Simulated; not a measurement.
# Sr4Zn2N4, r2SCAN: a self-consistent calculation at fixed positions

Program: an electronic-structure code (development build), plane waves with its own PAW datasets. The cell is a slab in vacuum. It was generated, and needn't be a real material.

## Input

Lengths are in Å, energies in eV and positions fractional. Keys for the starting density, mixing and convergence are left out.

```yaml
crystal:
  lattice:
    - [3.758779, 0.0, 0.0]
    - [1.879705, -6.577424, 0.0]
    - [0.0, 0.0, 17.712908]
  atoms:
    - { symbol: Sr, position: [0.298783, 0.407523, 0.121414] }
    - { symbol: Sr, position: [0.210159, 0.586239, 0.320791] }
    - { symbol: Sr, position: [0.591659, 0.833991, 0.186359] }
    - { symbol: Sr, position: [0.497723, 0.991469, 0.383167] }
    - { symbol: Zn, position: [0.978351, 0.041135, 0.05126] }
    - { symbol: Zn, position: [0.901293, 0.196414, 0.249096] }
    - { symbol: "N", position: [0.12217, 0.775912, 0.07822] }
    - { symbol: "N", position: [0.032803, 0.9334, 0.281246] }
    - { symbol: "N", position: [0.847074, 0.308984, 0.019267] }
    - { symbol: "N", position: [0.761138, 0.460866, 0.223438] }
kpoints:
  mp_grid: { grid: [5, 3, 1], shift: [0.0, 0.0, 0.0] }
magnetization:
  spin_polarized: false
scf:
  occupations: { method: fermi_dirac }
  lower_state_search: "off"
hamiltonian:
  pseudopotentials: { kind: paw }
  xc: r2scan
basis:
  ecutwfc: 500
```

## Result

- Free energy: -22410.1332 eV per cell, -2241.0133 eV per atom (its zero depends on the PAW datasets)
- Energy extrapolated to zero smearing: -22410.0087 eV per cell
- Valence electrons: 84
- k-points at the start of the run: 8
- Spin: not polarised

Electrons near each atom are the smooth valence density's integral over a sphere (radii in Å: Sr 1.40, Zn 1.40, N 1.02). The spheres may overlap, only waves up to 11 Å⁻¹ are summed, and the values aren't ionic charges.

| Atom | Electrons |
|---|---|
| Sr 1 | 8.12 |
| Sr 2 | 8.14 |
| Sr 3 | 8.15 |
| Sr 4 | 8.06 |
| Zn 5 | 11.95 |
| Zn 6 | 12.13 |
| N 7 | 4.66 |
| N 8 | 4.90 |
| N 9 | 4.51 |
| N 10 | 4.85 |

Long-wave Fourier components of the smooth valence density, as its integral over the cell times exp(-iG·r), in electrons:

| h k l | d, Å | Re | Im |
|---|---|---|---|
| 0 0 1 | 17.713 | 20.1 | -59.1 |
| 0 0 2 | 8.857 | -14.4 | -11.4 |
| 0 1 0 | 6.577 | 11.1 | -4.73 |
| 0 1 1 | 6.166 | -0.12 | -10.9 |
| 0 1 -1 | 6.166 | 2.44 | -1.01 |
| 0 0 3 | 5.904 | 10.9 | -3.67 |
| 0 1 2 | 5.280 | 2.61 | 1.10 |
| 0 1 -2 | 5.280 | 8.15 | -4.16 |
| 0 0 4 | 4.428 | 6.74 | -14.9 |
| 0 1 3 | 4.394 | 11.5 | -8.92 |
| 0 1 -3 | 4.394 | 3.09 | 3.84 |
| 0 1 4 | 3.673 | 2.67 | -16.0 |
| 0 1 -4 | 3.673 | 4.29 | -7.11 |
| 1 1 0 | 3.614 | 16.2 | -2.60 |

This state isn't known to be the ground state.
